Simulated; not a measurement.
# Pr2Fe4, a composed functional: a self-consistent calculation at fixed positions

Program: an electronic-structure code (development build), plane waves with its own PAW datasets. The cell is a known structure type with other elements put in, at an estimated volume. It was generated, and needn't be a real material.

## Input

Lengths are in Å, energies in eV and positions fractional. Keys for the starting density, mixing and convergence are left out.

```yaml
crystal:
  lattice:
    - [0.0, 3.754583, 3.754583]
    - [3.754583, 0.0, 3.754583]
    - [3.754583, 3.754583, 0.0]
  atoms:
    - { symbol: Pr, position: [0.0, 0.0, 0.0] }
    - { symbol: Pr, position: [0.25, 0.25, 0.25] }
    - { symbol: Fe, position: [0.625, 0.625, 0.625] }
    - { symbol: Fe, position: [0.125, 0.625, 0.625] }
    - { symbol: Fe, position: [0.625, 0.625, 0.125] }
    - { symbol: Fe, position: [0.625, 0.125, 0.625] }
kpoints:
  mp_grid: { grid: [4, 4, 4], shift: [0.0, 0.0, 0.0] }
magnetization:
  spin_polarized: false
scf:
  occupations: { method: gaussian, width: 0.0572 }
  lower_state_search: "off"
hamiltonian:
  pseudopotentials: { kind: paw }
  xc: { exchange: { rpbe: 0.83, slater: 0.17 }, correlation: pbe }
basis:
  ecutwfc: 420
```

## Result

- Free energy: -31676.2607 eV per cell, -5279.3768 eV per atom (its zero depends on the PAW datasets)
- Energy extrapolated to zero smearing: -31676.2328 eV per cell
- Valence electrons: 90
- k-points at the start of the run: 8
- Spin: not polarised

Electrons near each atom are the smooth valence density's integral over a sphere (radii in Å: Pr 1.40, Fe 1.40). The spheres may overlap, only waves up to 11 Å⁻¹ are summed, and the values aren't ionic charges.

| Atom | Electrons |
|---|---|
| Pr 1 | 10.58 |
| Pr 2 | 10.58 |
| Fe 3 | 15.58 |
| Fe 4 | 15.58 |
| Fe 5 | 15.58 |
| Fe 6 | 15.58 |

Long-wave Fourier components of the smooth valence density, as its integral over the cell times exp(-iG·r), in electrons:

| h k l | d, Å | Re | Im |
|---|---|---|---|
| 0 0 1 | 4.335 | -10.7 | 10.7 |
| 0 1 0 | 4.335 | -10.7 | 10.7 |
| 1 0 0 | 4.335 | -10.7 | 10.7 |
| 1 1 1 | 4.335 | -10.7 | -10.7 |
| 1 2 1 | 2.655 | 9.05 | 0.00 |
| 2 1 1 | 2.655 | 9.05 | 0.00 |
| 0 1 -1 | 2.655 | 9.05 | 0.00 |
| 1 0 -1 | 2.655 | 9.05 | 0.00 |
| 1 1 2 | 2.655 | 9.05 | 0.00 |
| 1 -1 0 | 2.655 | 9.05 | 0.00 |
| 0 1 2 | 2.264 | 16.5 | 16.5 |
| 0 2 1 | 2.264 | 16.5 | 16.5 |
| 1 0 2 | 2.264 | 16.5 | 16.5 |
| 1 1 -1 | 2.264 | 16.5 | -16.5 |

This state isn't known to be the ground state.
